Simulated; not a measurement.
# BRh, PBE: a self-consistent calculation at fixed positions

Program: an electronic-structure code (development build), plane waves with its own PAW datasets. The system is an isolated atom, molecule or cluster in a periodic box.

## Input

Lengths are in Å, energies in eV and positions fractional. Keys for the starting density, mixing and convergence are left out.

```yaml
crystal:
  lattice:
    - [8.798359, 0.0, 0.0]
    - [0.0, 11.604089, 0.0]
    - [0.0, 0.0, 9.040246]
  atoms:
    - { symbol: B, position: [0.452587, 0.028657, 0.145023] }
    - { symbol: Rh, position: [0.320183, 0.221969, 0.961872] }
kpoints:
  mp_grid: { grid: [1, 1, 1], shift: [0.0, 0.0, 0.0] }
magnetization:
  spin_polarized: false
scf:
  occupations: { method: fermi_dirac }
  lower_state_search: "off"
hamiltonian:
  pseudopotentials: { kind: paw }
  xc: pbe
basis:
  ecutwfc: 420
```

## Result

- Free energy: -6548.0438 eV per cell, -3274.0219 eV per atom (its zero depends on the PAW datasets)
- Energy extrapolated to zero smearing: -6547.8916 eV per cell
- Valence electrons: 20
- k-points at the start of the run: 1
- Spin: not polarised

Electrons near each atom are the smooth valence density's integral over a sphere (radii in Å: B 1.15, Rh 1.40). The spheres may overlap, only waves up to 11 Å⁻¹ are summed, and the values aren't ionic charges.

| Atom | Electrons |
|---|---|
| B 1 | 1.85 |
| Rh 2 | 15.71 |

Long-wave Fourier components of the smooth valence density, as its integral over the cell times exp(-iG·r), in electrons:

| h k l | d, Å | Re | Im |
|---|---|---|---|
| 0 1 0 | 11.604 | 5.66 | -16.6 |
| 0 0 1 | 9.040 | 17.2 | 1.65 |
| 1 0 0 | 8.798 | -9.41 | -15.2 |
| 0 1 1 | 7.131 | 7.44 | -16.4 |
| 0 1 -1 | 7.131 | 0.94 | -13.8 |
| 1 1 0 | 7.011 | -17.4 | 3.75 |
| 1 -1 0 | 7.011 | 10.4 | -10.1 |
| 1 0 1 | 6.305 | -5.03 | -13.5 |
| 1 0 -1 | 6.305 | -10.4 | -14.0 |
| 0 2 0 | 5.802 | -11.8 | -6.00 |
| 1 1 1 | 5.540 | -16.3 | 2.00 |
| 1 1 -1 | 5.540 | -14.0 | 5.13 |
| 1 -1 1 | 5.540 | 11.6 | -4.62 |
| 1 -1 -1 | 5.540 | 9.18 | -13.3 |

This state isn't known to be the ground state.
